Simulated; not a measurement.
# S2Ta2O6, r2SCAN: a self-consistent calculation at fixed positions

Program: an electronic-structure code (development build), plane waves with its own PAW datasets. The cell is a known structure type with other elements put in, at an estimated volume. It was generated, and needn't be a real material.

## Input

Lengths are in Å, energies in eV and positions fractional. Keys for the starting density, mixing and convergence are left out.

```yaml
crystal:
  lattice:
    - [2.708499, 4.691252, 0.0]
    - [-2.708499, 4.691252, 0.0]
    - [0.0, -3.127501, 4.828769]
  atoms:
    - { symbol: S, position: [0.2808, 0.2808, 0.8424] }
    - { symbol: S, position: [0.7808, 0.7808, 0.3424] }
    - { symbol: Ta, position: [0.0009, 0.0009, 0.0027] }
    - { symbol: Ta, position: [0.5009, 0.5009, 0.5027] }
    - { symbol: O, position: [0.11927, 0.3637, 0.2094] }
    - { symbol: O, position: [0.72643, 0.11927, 0.2094] }
    - { symbol: O, position: [0.3637, 0.72643, 0.2094] }
    - { symbol: O, position: [0.22643, 0.8637, 0.7094] }
    - { symbol: O, position: [0.8637, 0.61927, 0.7094] }
    - { symbol: O, position: [0.61927, 0.22643, 0.7094] }
kpoints:
  mp_grid: { grid: [4, 4, 4], shift: [0.0, 0.0, 0.5] }
magnetization:
  spin_polarized: false
scf:
  occupations: { method: gaussian, width: 0.0218 }
  lower_state_search: "off"
hamiltonian:
  pseudopotentials: { kind: paw }
  xc: r2scan
basis:
  ecutwfc: 500
```

## Result

- Free energy: -25106.8863 eV per cell, -2510.6886 eV per atom (its zero depends on the PAW datasets)
- Energy extrapolated to zero smearing: -25106.8856 eV per cell
- Valence electrons: 74
- k-points at the start of the run: 10
- Spin: not polarised

Electrons near each atom are the smooth valence density's integral over a sphere (radii in Å: S 1.32, Ta 1.40, O 0.95). The spheres may overlap, only waves up to 11 Å⁻¹ are summed, and the values aren't ionic charges.

| Atom | Electrons |
|---|---|
| S 1 | 5.07 |
| S 2 | 5.07 |
| Ta 3 | 11.28 |
| Ta 4 | 11.28 |
| O 5 | 5.69 |
| O 6 | 5.69 |
| O 7 | 5.69 |
| O 8 | 5.69 |
| O 9 | 5.69 |
| O 10 | 5.69 |

Long-wave Fourier components of the smooth valence density, as its integral over the cell times exp(-iG·r), in electrons:

| h k l | d, Å | Re | Im |
|---|---|---|---|
| 1 1 0 | 3.938 | 13.9 | 4.26 |
| 0 1 -1 | 3.938 | 13.9 | -4.26 |
| 1 0 -1 | 3.938 | 13.9 | -4.26 |
| 0 1 1 | 2.867 | 11.3 | -3.80 |
| 1 0 1 | 2.867 | 11.3 | -3.80 |
| 1 1 -2 | 2.867 | 11.3 | 3.80 |
| 1 2 -1 | 2.708 | 4.03 | 0.00 |
| 2 1 -1 | 2.708 | 4.03 | 0.00 |
| 1 -1 0 | 2.708 | 4.03 | 0.00 |
| 0 0 2 | 2.414 | -10.9 | -8.85 |
| 1 2 0 | 2.362 | 16.9 | 4.48 |
| 1 2 -2 | 2.362 | -16.9 | 4.48 |
| 2 1 0 | 2.362 | -16.9 | -4.48 |
| 2 1 -2 | 2.362 | 16.9 | -4.48 |

This state isn't known to be the ground state.
